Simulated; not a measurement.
# Ba2Ti2O6, r2SCAN: a self-consistent calculation at fixed positions

Program: an electronic-structure code (development build), plane waves with its own PAW datasets. The cell matches entry 1507757 of the Crystallography Open Database, at 1.020 times its volume per atom.

## Input

Lengths are in Å, energies in eV and positions fractional. Keys for the starting density, mixing and convergence are left out.

```yaml
crystal:
  lattice:
    - [4.03336596, 0.0, 0.0]
    - [0.0, 8.06673191, 0.0]
    - [0.0, 0.0, 4.03336596]
  atoms:
    - { symbol: Ba, position: [0.5, 0.25, 0.5] }
    - { symbol: Ba, position: [0.5, 0.75, 0.5] }
    - { symbol: Ti, position: [0.0, 0.0, 0.0] }
    - { symbol: Ti, position: [0.0, 0.5, 0.0] }
    - { symbol: O, position: [0.5, 0.0, 0.0] }
    - { symbol: O, position: [0.5, 0.5, 0.0] }
    - { symbol: O, position: [0.0, 0.25, 0.0] }
    - { symbol: O, position: [0.0, 0.75, 0.0] }
    - { symbol: O, position: [0.0, 0.0, 0.5] }
    - { symbol: O, position: [0.0, 0.5, 0.5] }
kpoints:
  mp_grid: { grid: [5, 3, 5], shift: [0.5, 0.5, 0.5] }
magnetization:
  spin_polarized: false
scf:
  occupations: { method: fermi_dirac }
hamiltonian:
  pseudopotentials: { kind: paw }
  xc: r2scan
basis:
  ecutwfc: 500
```

## Result

- Free energy: -20367.5308 eV per cell, -2036.7531 eV per atom (its zero depends on the PAW datasets)
- Energy extrapolated to zero smearing: -20367.5308 eV per cell
- Valence electrons: 80
- k-points at the start of the run: 12
- Spin: not polarised

Electrons near each atom are the smooth valence density's integral over a sphere (radii in Å: Ba 1.40, Ti 1.40, O 0.95). The spheres may overlap, only waves up to 11 Å⁻¹ are summed, and the values aren't ionic charges.

| Atom | Electrons |
|---|---|
| Ba 1 | 7.43 |
| Ba 2 | 7.43 |
| Ti 3 | 11.50 |
| Ti 4 | 11.50 |
| O 5 | 5.72 |
| O 6 | 5.72 |
| O 7 | 5.73 |
| O 8 | 5.73 |
| O 9 | 5.72 |
| O 10 | 5.72 |

Long-wave Fourier components of the smooth valence density, as its integral over the cell times exp(-iG·r), in electrons:

| h k l | d, Å | Re | Im |
|---|---|---|---|
| 0 0 1 | 4.033 | 17.0 | 0.00 |
| 1 0 0 | 4.033 | 17.0 | 0.00 |
| 0 2 0 | 4.033 | 17.0 | 0.00 |
| 1 0 1 | 2.852 | 11.1 | 0.00 |
| 1 0 -1 | 2.852 | 11.1 | 0.00 |
| 0 2 1 | 2.852 | 11.1 | 0.00 |
| 0 2 -1 | 2.852 | 11.1 | 0.00 |
| 1 2 0 | 2.852 | 11.1 | 0.00 |
| 1 -2 0 | 2.852 | 11.1 | 0.00 |
| 1 2 1 | 2.329 | -14.4 | 0.00 |
| 1 2 -1 | 2.329 | -14.4 | 0.00 |
| 1 -2 1 | 2.329 | -14.4 | 0.00 |
| 1 -2 -1 | 2.329 | -14.4 | 0.00 |
| 0 0 2 | 2.017 | 30.0 | 0.00 |

This state isn't known to be the ground state.
